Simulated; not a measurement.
# Rb, r2SCAN: a self-consistent calculation at fixed positions

Program: an electronic-structure code (development build), plane waves with its own PAW datasets. The cell matches entry 9011009 of the Crystallography Open Database, at 1.043 times its volume per atom.

## Input

Lengths are in Å, energies in eV and positions fractional. Keys for the starting density, mixing and convergence are left out.

```yaml
crystal:
  lattice:
    - [-2.84213915, 2.84213915, 2.84213915]
    - [2.84213915, -2.84213915, 2.84213915]
    - [2.84213915, 2.84213915, -2.84213915]
  atoms:
    - { symbol: Rb, position: [0.0, 0.0, 0.0] }
kpoints:
  mp_grid: { grid: [5, 5, 5], shift: [0.5, 0.5, 0.5] }
magnetization:
  spin_polarized: false
scf:
  occupations: { method: methfessel_paxton, width: 0.1076 }
  lower_state_search: "off"
hamiltonian:
  pseudopotentials: { kind: paw }
  xc: r2scan
basis:
  ecutwfc: 500
```

## Result

- Free energy: -3277.9704 eV per cell, -3277.9704 eV per atom (its zero depends on the PAW datasets)
- Energy extrapolated to zero smearing: -3277.9694 eV per cell
- Valence electrons: 9
- k-points at the start of the run: 10
- Spin: not polarised

Electrons near each atom are the smooth valence density's integral over a sphere (radii in Å: Rb 1.40). The spheres may overlap, only waves up to 11 Å⁻¹ are summed, and the values aren't ionic charges.

| Atom | Electrons |
|---|---|
| Rb 1 | 7.44 |

Long-wave Fourier components of the smooth valence density, as its integral over the cell times exp(-iG·r), in electrons:

| h k l | d, Å | Re | Im |
|---|---|---|---|
| 0 0 1 | 4.019 | 5.53 | 0.00 |
| 0 1 0 | 4.019 | 5.53 | 0.00 |
| 0 1 -1 | 4.019 | 5.53 | 0.00 |
| 1 0 0 | 4.019 | 5.53 | 0.00 |
| 1 0 -1 | 4.019 | 5.53 | 0.00 |
| 1 -1 0 | 4.019 | 5.53 | 0.00 |
| 1 1 -1 | 2.842 | 3.91 | 0.00 |
| 1 -1 1 | 2.842 | 3.91 | 0.00 |
| 1 -1 -1 | 2.842 | 3.91 | 0.00 |
| 0 1 1 | 2.321 | 2.74 | 0.00 |
| 0 1 -2 | 2.321 | 2.74 | 0.00 |
| 0 2 -1 | 2.321 | 2.74 | 0.00 |
| 1 0 1 | 2.321 | 2.74 | 0.00 |
| 1 0 -2 | 2.321 | 2.74 | 0.00 |

This state isn't known to be the ground state.
